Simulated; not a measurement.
# Cu6Sn2, PBE with spin-orbit coupling: a self-consistent calculation at fixed positions

Program: an electronic-structure code (development build), plane waves with its own PAW datasets. The cell is strained, with displaced atoms. It was generated, and needn't be a real material.

## Input

Lengths are in Å, energies in eV and positions fractional. Keys for the starting density, mixing and convergence are left out.

```yaml
crystal:
  lattice:
    - [5.349359, -0.014504, -0.004924]
    - [-0.011413, 4.18553, -0.010642]
    - [-0.004252, -0.011677, 4.643288]
  atoms:
    - { symbol: Cu, position: [0.994031, 0.488591, 0.663252] }
    - { symbol: Cu, position: [0.487747, 0.021698, 0.312209] }
    - { symbol: Sn, position: [0.993343, 0.975423, 0.345712] }
    - { symbol: Sn, position: [0.494134, 0.507194, 0.673312] }
    - { symbol: Cu, position: [0.228666, 0.008678, 0.827466] }
    - { symbol: Cu, position: [0.760331, 0.009435, 0.822089] }
    - { symbol: Cu, position: [0.755067, 0.516485, 0.152486] }
    - { symbol: Cu, position: [0.242226, 0.495011, 0.167047] }
kpoints:
  mp_grid: { grid: [4, 4, 4], shift: [0.5, 0.0, 0.5] }
magnetization:
  noncollinear: true
  spin_orbit: true
scf:
  occupations: { method: fermi_dirac }
hamiltonian:
  pseudopotentials: { kind: paw_fr }
  xc: pbe
basis:
  ecutwfc: 420
```

## Result

- Free energy: -51804.9254 eV per cell, -6475.6157 eV per atom (its zero depends on the PAW datasets)
- Energy extrapolated to zero smearing: -51804.8791 eV per cell
- Valence electrons: 142
- k-points at the start of the run: 32
- Spin: spinor wavefunctions, with every site's spin moment under 0.01 μB

Electrons near each atom are the smooth valence density's integral over a sphere (radii in Å: Cu 1.40, Sn 1.40). The spheres may overlap, only waves up to 11 Å⁻¹ are summed, and the values aren't ionic charges.

| Atom | Electrons |
|---|---|
| Cu 1 | 18.99 |
| Cu 2 | 18.82 |
| Sn 3 | 12.77 |
| Sn 4 | 12.68 |
| Cu 5 | 18.92 |
| Cu 6 | 18.94 |
| Cu 7 | 18.92 |
| Cu 8 | 18.92 |

Long-wave Fourier components of the smooth valence density, as its integral over the cell times exp(-iG·r), in electrons:

| h k l | d, Å | Re | Im |
|---|---|---|---|
| 1 0 0 | 5.349 | 4.88 | -0.49 |
| 0 0 1 | 4.643 | 7.03 | 1.14 |
| 0 1 0 | 4.185 | -0.18 | -2.04 |
| 1 0 -1 | 3.510 | 1.06 | -12.6 |
| 1 0 1 | 3.503 | -3.09 | 14.4 |
| 1 -1 0 | 3.305 | -8.69 | -2.66 |
| 1 1 0 | 3.288 | -13.0 | 0.91 |
| 0 1 -1 | 3.117 | -3.35 | -10.5 |
| 0 1 1 | 3.101 | 0.93 | 11.1 |
| 1 -1 1 | 2.696 | 2.37 | 2.62 |
| 1 1 -1 | 2.690 | 0.60 | -8.37 |
| 1 -1 -1 | 2.689 | 10.5 | -3.19 |
| 1 1 1 | 2.677 | 8.37 | 4.80 |
| 2 0 0 | 2.675 | -12.4 | 1.98 |

This state isn't known to be the ground state.
